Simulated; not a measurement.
# RhMnSn, PBE: a self-consistent calculation at fixed positions

Program: an electronic-structure code (development build), plane waves with its own PAW datasets. The cell is a crystal's, with a point defect. It was generated, and needn't be a real material.

## Input

Lengths are in Å, energies in eV and positions fractional. Keys for the starting density, mixing and convergence are left out.

```yaml
crystal:
  lattice:
    - [-0.094971, 3.283943, 3.114247]
    - [3.170922, -0.060469, 3.079744]
    - [3.13744, 3.215959, -0.026988]
  atoms:
    - { symbol: Rh, position: [0.689098, 0.812911, 0.724584] }
    - { symbol: Mn, position: [0.995914, 0.007678, 0.994116] }
    - { symbol: Sn, position: [0.466161, 0.576254, 0.45611] }
kpoints:
  mp_grid: { grid: [5, 5, 5], shift: [0.5, 0.5, 0.5] }
magnetization:
  spin_polarized: false
scf:
  occupations: { method: fermi_dirac }
  lower_state_search: "off"
hamiltonian:
  pseudopotentials: { kind: paw }
  xc: pbe
basis:
  ecutwfc: 420
```

## Result

- Free energy: -16324.3805 eV per cell, -5441.4602 eV per atom (its zero depends on the PAW datasets)
- Energy extrapolated to zero smearing: -16324.2491 eV per cell
- Valence electrons: 46
- k-points at the start of the run: 63
- Spin: not polarised

Electrons near each atom are the smooth valence density's integral over a sphere (radii in Å: Rh 1.40, Mn 1.40, Sn 1.40). The spheres may overlap, only waves up to 11 Å⁻¹ are summed, and the values aren't ionic charges.

| Atom | Electrons |
|---|---|
| Rh 1 | 16.20 |
| Mn 2 | 14.07 |
| Sn 3 | 12.23 |

Long-wave Fourier components of the smooth valence density, as its integral over the cell times exp(-iG·r), in electrons:

| h k l | d, Å | Re | Im |
|---|---|---|---|
| 1 0 0 | 3.764 | -2.46 | 9.88 |
| 0 1 0 | 3.709 | 7.90 | 15.3 |
| 0 0 1 | 3.663 | 0.46 | 10.0 |
| 1 1 1 | 3.620 | 3.89 | -12.0 |
| 1 0 1 | 3.278 | 8.74 | -1.19 |
| 0 1 1 | 3.199 | 8.16 | 0.80 |
| 1 1 0 | 3.110 | 7.61 | -2.30 |
| 1 -1 0 | 2.336 | 19.4 | 10.4 |
| 2 1 1 | 2.258 | 21.1 | 5.65 |
| 0 1 -1 | 2.254 | 19.4 | -8.99 |
| 1 0 -1 | 2.252 | 22.1 | 1.26 |
| 1 1 2 | 2.246 | 21.6 | 4.48 |
| 1 2 1 | 2.209 | 20.9 | -4.83 |
| 2 0 1 | 1.989 | 8.72 | -6.59 |

This state isn't known to be the ground state.
